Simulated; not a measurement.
# La3InRbHgN3O6, PBE: a self-consistent calculation at fixed positions

Program: an electronic-structure code (development build), plane waves with its own PAW datasets. The cell is a stack of two films. It was generated, and needn't be a real material.

## Input

Lengths are in Å, energies in eV and positions fractional. Keys for the starting density, mixing and convergence are left out.

```yaml
crystal:
  lattice:
    - [5.306256, 0.053295, 0.029092]
    - [-0.07537, -7.386579, 0.157638]
    - [0.043832, -0.167945, 8.108838]
  atoms:
    - { symbol: La, position: [0.813458, 0.309408, 0.329786] }
    - { symbol: La, position: [0.337086, 0.533351, 0.110181] }
    - { symbol: La, position: [0.806618, 0.783237, 0.330262] }
    - { symbol: In, position: [0.324754, 0.044758, 0.126845] }
    - { symbol: Rb, position: [0.479741, 0.976846, 0.626902] }
    - { symbol: Hg, position: [0.969991, 0.493353, 0.637067] }
    - { symbol: "N", position: [0.979463, 0.245031, 0.890903] }
    - { symbol: "N", position: [0.487293, 0.482434, 0.594411] }
    - { symbol: "N", position: [0.977537, 0.748436, 0.878661] }
    - { symbol: O, position: [0.710732, 0.250752, 0.889025] }
    - { symbol: O, position: [0.261691, 0.244336, 0.875425] }
    - { symbol: O, position: [0.465772, 0.355686, 0.490855] }
    - { symbol: O, position: [0.473623, 0.626618, 0.759805] }
    - { symbol: O, position: [0.987702, 0.092516, 0.496015] }
    - { symbol: O, position: [0.997695, 0.853331, 0.746018] }
kpoints:
  mp_grid: { grid: [4, 3, 3], shift: [0.0, 0.5, 0.5] }
magnetization:
  spin_polarized: false
scf:
  occupations: { method: fermi_dirac }
  lower_state_search: "off"
hamiltonian:
  pseudopotentials: { kind: paw }
  xc: pbe
basis:
  ecutwfc: 420
```

## Result

- Free energy: -45967.9344 eV per cell, -3064.5290 eV per atom (its zero depends on the PAW datasets)
- Energy extrapolated to zero smearing: -45967.6431 eV per cell
- Valence electrons: 126
- k-points at the start of the run: 19
- Spin: not polarised

Electrons near each atom are the smooth valence density's integral over a sphere (radii in Å: La 1.40, In 1.40, Rb 1.40, Hg 1.40, N 1.02, O 0.95). The spheres may overlap, only waves up to 11 Å⁻¹ are summed, and the values aren't ionic charges.

| Atom | Electrons |
|---|---|
| La 1 | 8.38 |
| La 2 | 8.14 |
| La 3 | 8.16 |
| In 4 | 11.31 |
| Rb 5 | 7.48 |
| Hg 6 | 18.52 |
| N 7 | 4.90 |
| N 8 | 5.08 |
| N 9 | 4.95 |
| O 10 | 5.52 |
| O 11 | 5.50 |
| O 12 | 5.90 |
| O 13 | 5.36 |
| O 14 | 5.49 |
| O 15 | 5.75 |

Long-wave Fourier components of the smooth valence density, as its integral over the cell times exp(-iG·r), in electrons:

| h k l | d, Å | Re | Im |
|---|---|---|---|
| 0 0 1 | 8.103 | -10.9 | 16.9 |
| 0 1 0 | 7.381 | -13.3 | -11.6 |
| 0 1 1 | 5.575 | 8.24 | -13.9 |
| 0 1 -1 | 5.345 | 12.8 | 10.9 |
| 1 0 0 | 5.305 | 9.71 | -0.45 |
| 1 0 1 | 4.462 | -7.06 | -5.12 |
| 1 0 -1 | 4.415 | -6.42 | -26.3 |
| 1 -1 0 | 4.350 | -2.77 | -8.28 |
| 1 1 0 | 4.266 | -5.98 | -3.50 |
| 0 0 2 | 4.051 | -4.55 | -10.5 |
| 1 -1 -1 | 3.858 | 3.71 | 5.33 |
| 1 1 1 | 3.829 | 0.98 | -3.19 |
| 1 -1 1 | 3.809 | 1.65 | -7.62 |
| 1 1 -1 | 3.724 | 4.28 | 3.73 |

This state isn't known to be the ground state.
